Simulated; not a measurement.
# Al4I4S4, PBE: a self-consistent calculation at fixed positions

Program: an electronic-structure code (development build), plane waves with its own PAW datasets. The cell is a known structure type with other elements put in, then strained and with its atoms displaced. It was generated, and needn't be a real material.

## Input

Lengths are in Å, energies in eV and positions fractional. Keys for the starting density, mixing and convergence are left out.

```yaml
crystal:
  lattice:
    - [8.068773, -0.170996, -0.093139]
    - [-0.205155, 9.709283, -0.009496]
    - [-0.045578, -0.003873, 3.773358]
  atoms:
    - { symbol: Al, position: [0.12539, 0.131497, 0.241915] }
    - { symbol: Al, position: [0.871076, 0.873511, 0.745113] }
    - { symbol: Al, position: [0.623478, 0.376223, 0.251281] }
    - { symbol: Al, position: [0.374566, 0.626979, 0.772632] }
    - { symbol: I, position: [0.483995, 0.818773, 0.26331] }
    - { symbol: I, position: [0.523615, 0.177835, 0.762378] }
    - { symbol: I, position: [0.983895, 0.685418, 0.250496] }
    - { symbol: I, position: [0.021769, 0.320502, 0.748505] }
    - { symbol: S, position: [0.823629, 0.041678, 0.25436] }
    - { symbol: S, position: [0.170144, 0.9584, 0.75213] }
    - { symbol: S, position: [0.320052, 0.459064, 0.265857] }
    - { symbol: S, position: [0.676142, 0.542873, 0.744616] }
kpoints:
  mp_grid: { grid: [3, 2, 5], shift: [0.5, 0.5, 0.5] }
magnetization:
  spin_polarized: false
scf:
  occupations: { method: fermi_dirac, width: 0.0824 }
  lower_state_search: "off"
hamiltonian:
  pseudopotentials: { kind: paw }
  xc: pbe
basis:
  ecutwfc: 420
```

## Result

- Free energy: -35814.5433 eV per cell, -2984.5453 eV per atom (its zero depends on the PAW datasets)
- Energy extrapolated to zero smearing: -35814.5071 eV per cell
- Valence electrons: 104
- k-points at the start of the run: 15
- Spin: not polarised

Electrons near each atom are the smooth valence density's integral over a sphere (radii in Å: Al 1.40, I 1.40, S 1.32). The spheres may overlap, only waves up to 11 Å⁻¹ are summed, and the values aren't ionic charges.

| Atom | Electrons |
|---|---|
| Al 1 | 1.81 |
| Al 2 | 1.84 |
| Al 3 | 1.83 |
| Al 4 | 1.84 |
| I 5 | 15.10 |
| I 6 | 15.10 |
| I 7 | 15.10 |
| I 8 | 15.10 |
| S 9 | 5.27 |
| S 10 | 5.26 |
| S 11 | 5.27 |
| S 12 | 5.27 |

Long-wave Fourier components of the smooth valence density, as its integral over the cell times exp(-iG·r), in electrons:

| h k l | d, Å | Re | Im |
|---|---|---|---|
| 0 1 0 | 9.703 | 0.48 | 0.44 |
| 1 0 0 | 8.062 | 0.28 | 0.24 |
| 1 -1 0 | 6.334 | -12.0 | 0.80 |
| 1 1 0 | 6.075 | -12.0 | 0.81 |
| 0 2 0 | 4.851 | -19.8 | 0.20 |
| 1 -2 0 | 4.237 | -9.43 | -1.04 |
| 1 2 0 | 4.081 | 8.21 | 0.90 |
| 2 0 0 | 4.031 | 39.3 | -2.27 |
| 2 -1 0 | 3.780 | 10.7 | -0.87 |
| 0 0 1 | 3.773 | -0.59 | 0.02 |
| 2 1 0 | 3.668 | -9.23 | 0.61 |
| 0 1 -1 | 3.519 | -35.8 | -1.35 |
| 0 1 1 | 3.513 | 36.5 | -1.63 |
| 1 0 -1 | 3.448 | 0.24 | 0.14 |

This state isn't known to be the ground state.
